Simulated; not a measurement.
# Al4N4, PBE: a self-consistent calculation at fixed positions

Program: an electronic-structure code (development build), plane waves with its own PAW datasets. The cell is a slab in vacuum. It was generated, and needn't be a real material.

## Input

Lengths are in Å, energies in eV and positions fractional. Keys for the starting density, mixing and convergence are left out.

```yaml
crystal:
  lattice:
    - [3.225674, 0.0, 0.0]
    - [-0.027342, -5.123077, 0.0]
    - [0.0, 0.0, 17.414663]
  atoms:
    - { symbol: Al, position: [0.481813, 0.028048, 0.053166] }
    - { symbol: Al, position: [0.960341, 0.973262, 0.211013] }
    - { symbol: Al, position: [0.950547, 0.484678, 0.104795] }
    - { symbol: Al, position: [0.515318, 0.468771, 0.245312] }
    - { symbol: "N", position: [0.517244, 0.387409, 0.049764] }
    - { symbol: "N", position: [0.919301, 0.366307, 0.212232] }
    - { symbol: "N", position: [0.964573, 0.859487, 0.10598] }
    - { symbol: "N", position: [0.472769, 0.868757, 0.253341] }
kpoints:
  mp_grid: { grid: [6, 4, 1], shift: [0.0, 0.0, 0.0] }
magnetization:
  spin_polarized: false
scf:
  occupations: { method: fermi_dirac }
  lower_state_search: "off"
hamiltonian:
  pseudopotentials: { kind: paw }
  xc: pbe
basis:
  ecutwfc: 420
```

## Result

- Free energy: -3689.7558 eV per cell, -461.2195 eV per atom (its zero depends on the PAW datasets)
- Energy extrapolated to zero smearing: -3689.7552 eV per cell
- Valence electrons: 32
- k-points at the start of the run: 14
- Spin: not polarised

Electrons near each atom are the smooth valence density's integral over a sphere (radii in Å: Al 1.40, N 1.02). The spheres may overlap, only waves up to 11 Å⁻¹ are summed, and the values aren't ionic charges.

| Atom | Electrons |
|---|---|
| Al 1 | 2.54 |
| Al 2 | 3.33 |
| Al 3 | 3.23 |
| Al 4 | 3.52 |
| N 5 | 4.95 |
| N 6 | 5.23 |
| N 7 | 4.98 |
| N 8 | 4.94 |

Long-wave Fourier components of the smooth valence density, as its integral over the cell times exp(-iG·r), in electrons:

| h k l | d, Å | Re | Im |
|---|---|---|---|
| 0 0 1 | 17.415 | 15.4 | -22.7 |
| 0 0 2 | 8.707 | -6.14 | -14.7 |
| 0 0 3 | 5.805 | -3.11 | 0.10 |
| 0 1 0 | 5.123 | -0.54 | 0.14 |
| 0 1 1 | 4.915 | -0.31 | -1.99 |
| 0 1 -1 | 4.915 | -2.81 | -0.75 |
| 0 1 2 | 4.415 | -2.21 | -1.47 |
| 0 1 -2 | 4.415 | -1.67 | -2.88 |
| 0 0 4 | 4.354 | 5.49 | -3.60 |
| 0 1 3 | 3.841 | -0.87 | -0.16 |
| 0 1 -3 | 3.841 | -0.48 | -1.47 |
| 0 0 5 | 3.483 | -0.58 | -10.4 |
| 0 1 4 | 3.317 | -0.34 | -3.04 |
| 0 1 -4 | 3.317 | -3.14 | -1.62 |

This state isn't known to be the ground state.
